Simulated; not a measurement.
# Br2Se2, PBE: a self-consistent calculation at fixed positions

Program: an electronic-structure code (development build), plane waves with its own PAW datasets. The cell is a known structure type with other elements put in, at an estimated volume. It was generated, and needn't be a real material.

## Input

Lengths are in Å, energies in eV and positions fractional. Keys for the starting density, mixing and convergence are left out.

```yaml
crystal:
  lattice:
    - [0.0, 4.601388, 0.0]
    - [4.601388, 0.0, 0.0]
    - [2.300694, 2.300694, -5.443105]
  atoms:
    - { symbol: Br, position: [0.117, 0.117, 0.766] }
    - { symbol: Br, position: [0.883, 0.883, 0.234] }
    - { symbol: Se, position: [0.353, 0.353, 0.294] }
    - { symbol: Se, position: [0.647, 0.647, 0.706] }
kpoints:
  mp_grid: { grid: [4, 4, 4], shift: [0.0, 0.0, 0.5] }
magnetization:
  spin_polarized: false
scf:
  occupations: { method: fermi_dirac }
  lower_state_search: "off"
hamiltonian:
  pseudopotentials: { kind: paw }
  xc: pbe
basis:
  ecutwfc: 420
```

## Result

- Free energy: -16502.0137 eV per cell, -4125.5034 eV per atom (its zero depends on the PAW datasets)
- Energy extrapolated to zero smearing: -16501.9281 eV per cell
- Valence electrons: 46
- k-points at the start of the run: 11
- Spin: not polarised

Electrons near each atom are the smooth valence density's integral over a sphere (radii in Å: Br 1.40, Se 1.40). The spheres may overlap, only waves up to 11 Å⁻¹ are summed, and the values aren't ionic charges.

| Atom | Electrons |
|---|---|
| Br 1 | 5.95 |
| Br 2 | 5.95 |
| Se 3 | 14.62 |
| Se 4 | 14.62 |

Long-wave Fourier components of the smooth valence density, as its integral over the cell times exp(-iG·r), in electrons:

| h k l | d, Å | Re | Im |
|---|---|---|---|
| 0 0 1 | 5.443 | -6.56 | 0.00 |
| 0 1 0 | 4.238 | -9.06 | 0.00 |
| 0 1 1 | 4.238 | -9.06 | 0.00 |
| 1 0 0 | 4.238 | -9.06 | 0.00 |
| 1 0 1 | 4.238 | -9.06 | 0.00 |
| 1 1 1 | 3.254 | 28.9 | 0.00 |
| 1 -1 0 | 3.254 | 28.9 | 0.00 |
| 0 1 2 | 2.849 | 16.5 | 0.00 |
| 0 1 -1 | 2.849 | 16.5 | 0.00 |
| 1 0 2 | 2.849 | 16.5 | 0.00 |
| 1 0 -1 | 2.849 | 16.5 | 0.00 |
| 1 1 0 | 2.793 | -5.15 | 0.00 |
| 1 1 2 | 2.793 | -5.15 | 0.00 |
| 1 -1 1 | 2.793 | -5.15 | 0.00 |

This state isn't known to be the ground state.
